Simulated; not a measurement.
# I2H2Se4Mn2, revPBE +U: a self-consistent calculation at fixed positions

Program: an electronic-structure code (development build), plane waves with its own PAW datasets. The cell is a known structure type with other elements put in, at an estimated volume. It was generated, and needn't be a real material.

## Input

Lengths are in Å, energies in eV and positions fractional. Keys for the starting density, mixing and convergence are left out.

```yaml
crystal:
  lattice:
    - [0.0, 3.86466781, 0.0]
    - [6.37695499, -1.9323334, 0.0]
    - [0.21446783, 0.0, -9.67389768]
  atoms:
    - { symbol: I, position: [0.36336, 0.72672, 0.9229] }
    - { symbol: I, position: [0.63664, 0.27328, 0.0771] }
    - { symbol: H, position: [0.29385, 0.5877, 0.31524] }
    - { symbol: H, position: [0.70615, 0.4123, 0.68476] }
    - { symbol: Se, position: [0.07442, 0.14884, 0.74199] }
    - { symbol: Se, position: [0.92558, 0.85116, 0.25801] }
    - { symbol: Se, position: [0.3611, 0.7222, 0.55477] }
    - { symbol: Se, position: [0.6389, 0.2778, 0.44523] }
    - { symbol: Mn, position: [0.0, 0.0, 0.5] }
    - { symbol: Mn, position: [0.0, 0.0, 0.0] }
kpoints:
  mp_grid: { grid: [5, 3, 2], shift: [0.0, 0.0, 0.0] }
magnetization:
  spin_polarized: false
scf:
  occupations: { method: fermi_dirac, width: 0.0204 }
  lower_state_search: "off"
hamiltonian:
  pseudopotentials: { kind: paw }
  xc: revpbe
  hubbard:
    projectors: all-electron-ortho-atomic
    sites: [{ species: Mn, l: d, u: 5.23, j: 0.42 }]
basis:
  ecutwfc: 420
```

## Result

- Free energy: -44754.5014 eV per cell, -4475.4501 eV per atom (its zero depends on the PAW datasets)
- Energy extrapolated to zero smearing: -44754.4944 eV per cell
- Valence electrons: 130
- k-points at the start of the run: 16
- Spin: not polarised

Electrons near each atom are the smooth valence density's integral over a sphere (radii in Å: I 1.40, H 0.66, Se 1.40, Mn 1.40). The spheres may overlap, only waves up to 11 Å⁻¹ are summed, and the values aren't ionic charges.

| Atom | Electrons |
|---|---|
| I 1 | 15.07 |
| I 2 | 15.07 |
| H 3 | 0.42 |
| H 4 | 0.42 |
| Se 5 | 14.73 |
| Se 6 | 14.73 |
| Se 7 | 14.70 |
| Se 8 | 14.70 |
| Mn 9 | 14.19 |
| Mn 10 | 14.18 |

Eigenvalues of the Hubbard occupation matrices (for one spin):

- Mn 9 3d: 0.06 0.27 0.60 0.94 0.96
- Mn 10 3d: 0.14 0.25 0.48 0.98 0.99

Long-wave Fourier components of the smooth valence density, as its integral over the cell times exp(-iG·r), in electrons:

| h k l | d, Å | Re | Im |
|---|---|---|---|
| 0 0 1 | 9.674 | -2.79 | 0.00 |
| 0 1 0 | 6.375 | 33.5 | 0.00 |
| 0 1 1 | 5.378 | 1.66 | 0.00 |
| 0 1 -1 | 5.270 | -0.37 | 0.00 |
| 0 0 2 | 4.837 | 33.6 | 0.00 |
| 0 1 2 | 3.895 | -2.58 | 0.00 |
| 0 1 -2 | 3.813 | 11.0 | 0.00 |
| 1 0 0 | 3.699 | 13.4 | 0.00 |
| 1 -1 0 | 3.699 | 13.3 | 0.00 |
| 1 0 1 | 3.462 | 23.8 | 0.00 |
| 1 -1 -1 | 3.462 | 23.8 | 0.00 |
| 1 0 -1 | 3.447 | -23.2 | 0.00 |
| 1 -1 1 | 3.447 | -23.2 | 0.00 |
| 0 0 3 | 3.225 | -4.48 | 0.00 |

A later search on this cell and these settings reached a state 10 meV per atom lower, so the state above isn't the ground state.
